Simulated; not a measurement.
# Ga2LiRuSr2Sn4As4, PBE: a self-consistent calculation at fixed positions

Program: an electronic-structure code (development build), plane waves with its own PAW datasets. The cell is a stack of two films. It was generated, and needn't be a real material.

## Input

Lengths are in Å, energies in eV and positions fractional. Keys for the starting density, mixing and convergence are left out.

```yaml
crystal:
  lattice:
    - [4.218229, -7.9e-05, 0.083728]
    - [2.109183, -3.646152, 0.050083]
    - [0.428244, -0.048541, 21.422888]
  atoms:
    - { symbol: Ga, position: [0.326547, 0.81922, 0.103012] }
    - { symbol: Ga, position: [0.679199, 0.125128, 0.018443] }
    - { symbol: Li, position: [0.668742, 0.155481, 0.145005] }
    - { symbol: Ru, position: [0.010658, 0.487159, 0.065499] }
    - { symbol: Sr, position: [0.63513, 0.123412, 0.544687] }
    - { symbol: Sr, position: [0.287566, 0.819681, 0.942812] }
    - { symbol: Sn, position: [0.977998, 0.470294, 0.393431] }
    - { symbol: Sn, position: [0.641164, 0.111868, 0.794755] }
    - { symbol: Sn, position: [0.616745, 0.151732, 0.29154] }
    - { symbol: Sn, position: [0.295873, 0.784063, 0.696242] }
    - { symbol: As, position: [0.273539, 0.813616, 0.231993] }
    - { symbol: As, position: [0.954051, 0.475722, 0.633747] }
    - { symbol: As, position: [0.309541, 0.804729, 0.451207] }
    - { symbol: As, position: [0.919478, 0.491437, 0.857383] }
kpoints:
  mp_grid: { grid: [5, 5, 1], shift: [0.5, 0.5, 0.5] }
magnetization:
  spin_polarized: false
scf:
  occupations: { method: fermi_dirac }
  lower_state_search: "off"
hamiltonian:
  pseudopotentials: { kind: paw }
  xc: pbe
basis:
  ecutwfc: 420
```

## Result

- Free energy: -64263.5169 eV per cell, -4590.2512 eV per atom (its zero depends on the PAW datasets)
- Energy extrapolated to zero smearing: -64263.4475 eV per cell
- Valence electrons: 181
- k-points at the start of the run: 13
- Spin: not polarised

Electrons near each atom are the smooth valence density's integral over a sphere (radii in Å: Ga 1.40, Li 1.40, Ru 1.40, Sr 1.40, Sn 1.40, As 1.40). The spheres may overlap, only waves up to 11 Å⁻¹ are summed, and the values aren't ionic charges.

| Atom | Electrons |
|---|---|
| Ga 1 | 12.20 |
| Ga 2 | 12.22 |
| Li 3 | 2.85 |
| Ru 4 | 15.22 |
| Sr 5 | 8.08 |
| Sr 6 | 8.19 |
| Sn 7 | 12.22 |
| Sn 8 | 12.21 |
| Sn 9 | 12.22 |
| Sn 10 | 12.19 |
| As 11 | 13.99 |
| As 12 | 14.13 |
| As 13 | 14.15 |
| As 14 | 14.14 |

Long-wave Fourier components of the smooth valence density, as its integral over the cell times exp(-iG·r), in electrons:

| h k l | d, Å | Re | Im |
|---|---|---|---|
| 0 0 1 | 21.410 | 10.9 | -3.97 |
| 0 0 2 | 10.705 | 3.08 | -4.66 |
| 0 0 3 | 7.137 | 8.94 | -17.7 |
| 0 0 4 | 5.353 | -3.86 | -11.5 |
| 0 0 5 | 4.282 | -1.11 | -45.5 |
| 1 0 0 | 3.650 | 5.05 | -7.19 |
| 1 1 0 | 3.650 | 2.62 | -7.67 |
| 0 1 0 | 3.646 | -1.41 | 13.0 |
| 1 1 1 | 3.620 | 0.05 | -8.10 |
| 1 0 1 | 3.617 | -14.3 | 15.0 |
| 0 1 1 | 3.597 | 9.66 | -13.9 |
| 0 1 -1 | 3.592 | -2.67 | 8.43 |
| 1 0 -1 | 3.579 | 15.4 | -3.90 |
| 1 1 -1 | 3.576 | 0.02 | 18.6 |

This state isn't known to be the ground state.
